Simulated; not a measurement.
# BrLaBi2O4, r2SCAN: a self-consistent calculation at fixed positions

Program: an electronic-structure code (development build), plane waves with its own PAW datasets. The cell is a known structure type with other elements put in, then strained and with its atoms displaced. It was generated, and needn't be a real material.

## Input

Lengths are in Å, energies in eV and positions fractional. Keys for the starting density, mixing and convergence are left out.

```yaml
crystal:
  lattice:
    - [3.930756, 0.100947, -0.163386]
    - [0.100947, 3.861931, -0.090681]
    - [-0.384344, -0.213315, 9.487941]
  atoms:
    - { symbol: Br, position: [0.032659, 0.98909, 0.498108] }
    - { symbol: La, position: [0.97456, 0.011912, 0.99652] }
    - { symbol: Bi, position: [0.542426, 0.518488, 0.720305] }
    - { symbol: Bi, position: [0.478912, 0.530153, 0.279689] }
    - { symbol: O, position: [0.545055, 0.004164, 0.847937] }
    - { symbol: O, position: [0.008412, 0.481298, 0.84504] }
    - { symbol: O, position: [0.494437, 0.978516, 0.170661] }
    - { symbol: O, position: [0.992439, 0.489686, 0.161989] }
kpoints:
  mp_grid: { grid: [5, 5, 2], shift: [0.0, 0.5, 0.0] }
magnetization:
  spin_polarized: false
scf:
  occupations: { method: fermi_dirac, width: 0.0268 }
  lower_state_search: "off"
hamiltonian:
  pseudopotentials: { kind: paw }
  xc: r2scan
basis:
  ecutwfc: 500
```

## Result

- Free energy: -36159.3291 eV per cell, -4519.9161 eV per atom (its zero depends on the PAW datasets)
- Energy extrapolated to zero smearing: -36159.3291 eV per cell
- Valence electrons: 72
- k-points at the start of the run: 26
- Spin: not polarised

Electrons near each atom are the smooth valence density's integral over a sphere (radii in Å: Br 1.40, La 1.40, Bi 1.40, O 0.95). The spheres may overlap, only waves up to 11 Å⁻¹ are summed, and the values aren't ionic charges.

| Atom | Electrons |
|---|---|
| Br 1 | 6.11 |
| La 2 | 8.40 |
| Bi 3 | 12.69 |
| Bi 4 | 12.79 |
| O 5 | 5.78 |
| O 6 | 5.74 |
| O 7 | 5.74 |
| O 8 | 5.73 |

Long-wave Fourier components of the smooth valence density, as its integral over the cell times exp(-iG·r), in electrons:

| h k l | d, Å | Re | Im |
|---|---|---|---|
| 0 0 1 | 9.457 | 10.8 | -0.43 |
| 0 0 2 | 4.729 | -17.9 | 1.17 |
| 1 0 0 | 3.917 | -8.95 | 2.57 |
| 0 1 0 | 3.855 | -9.20 | 2.40 |
| 1 0 -1 | 3.726 | 9.96 | 1.47 |
| 0 1 -1 | 3.625 | 3.30 | -1.26 |
| 1 0 1 | 3.521 | 0.88 | 2.74 |
| 0 1 1 | 3.518 | 6.33 | -1.53 |
| 0 0 3 | 3.152 | -8.47 | 2.43 |
| 1 0 -2 | 3.143 | 22.4 | -1.30 |
| 0 1 -2 | 3.053 | 20.8 | -2.86 |
| 0 1 2 | 2.927 | 21.1 | -1.59 |
| 1 0 2 | 2.904 | 20.6 | -1.22 |
| 1 1 0 | 2.818 | 3.05 | -3.36 |

This state isn't known to be the ground state.
